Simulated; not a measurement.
# Hg2Pr2Cs2Se6, a composed functional: a self-consistent calculation at fixed positions

Program: an electronic-structure code (development build), plane waves with its own PAW datasets. The cell is strained, with displaced atoms. It was generated, and needn't be a real material.

## Input

Lengths are in Å, energies in eV and positions fractional. Keys for the starting density, mixing and convergence are left out.

```yaml
crystal:
  lattice:
    - [4.471545, 0.081603, 0.070246]
    - [2.087746, -7.889933, 0.24917]
    - [-0.182052, 0.305808, -11.436888]
  atoms:
    - { symbol: Hg, position: [0.447446, 0.093938, 0.755599] }
    - { symbol: Hg, position: [0.501355, 0.920447, 0.244684] }
    - { symbol: Pr, position: [0.011949, 0.97479, 0.0045] }
    - { symbol: Pr, position: [0.015296, 0.003325, 0.510711] }
    - { symbol: Cs, position: [0.714775, 0.508487, 0.751123] }
    - { symbol: Cs, position: [0.229049, 0.47195, 0.246674] }
    - { symbol: Se, position: [0.361573, 0.259937, 0.956719] }
    - { symbol: Se, position: [0.615216, 0.748502, 0.447978] }
    - { symbol: Se, position: [0.574976, 0.767728, 0.04549] }
    - { symbol: Se, position: [0.336345, 0.252534, 0.534993] }
    - { symbol: Se, position: [0.093629, 0.880293, 0.744294] }
    - { symbol: Se, position: [0.913824, 0.115884, 0.233227] }
kpoints:
  mp_grid: { grid: [4, 3, 2], shift: [0.5, 0.5, 0.0] }
magnetization:
  spin_polarized: false
scf:
  occupations: { method: fermi_dirac }
  lower_state_search: standard
hamiltonian:
  pseudopotentials: { kind: paw }
  xc: { exchange: r2scan, correlation: pbe }
basis:
  ecutwfc: 500
```

## Result

- Free energy: -85798.3792 eV per cell, -7149.8649 eV per atom (its zero depends on the PAW datasets)
- Energy extrapolated to zero smearing: -85798.1390 eV per cell
- Valence electrons: 180
- k-points at the start of the run: 12
- Spin: not polarised

Electrons near each atom are the smooth valence density's integral over a sphere (radii in Å: Hg 1.40, Pr 1.40, Cs 1.40, Se 1.40). The spheres may overlap, only waves up to 11 Å⁻¹ are summed, and the values aren't ionic charges.

| Atom | Electrons |
|---|---|
| Hg 1 | 18.56 |
| Hg 2 | 18.59 |
| Pr 3 | 10.37 |
| Pr 4 | 10.33 |
| Cs 5 | 6.69 |
| Cs 6 | 6.69 |
| Se 7 | 15.02 |
| Se 8 | 15.00 |
| Se 9 | 15.21 |
| Se 10 | 15.05 |
| Se 11 | 15.12 |
| Se 12 | 15.12 |

Long-wave Fourier components of the smooth valence density, as its integral over the cell times exp(-iG·r), in electrons:

| h k l | d, Å | Re | Im |
|---|---|---|---|
| 0 0 1 | 11.420 | 2.63 | -1.27 |
| 0 1 0 | 7.918 | 61.6 | -0.66 |
| 0 1 -1 | 6.680 | -10.7 | 2.06 |
| 0 1 1 | 6.347 | 15.7 | -0.83 |
| 0 0 2 | 5.710 | -7.02 | -3.71 |
| 0 1 -2 | 4.756 | -19.2 | 6.60 |
| 0 1 2 | 4.516 | -19.0 | -4.69 |
| 1 0 0 | 4.343 | -29.3 | -13.7 |
| 1 1 0 | 4.257 | -23.9 | -8.99 |
| 1 0 -1 | 4.083 | -22.5 | -2.09 |
| 1 1 -1 | 4.051 | 19.2 | 0.81 |
| 1 0 1 | 4.036 | 15.4 | 1.56 |
| 0 2 0 | 3.959 | -10.6 | 6.56 |
| 1 1 1 | 3.930 | -13.4 | 3.02 |

This state isn't known to be the ground state.
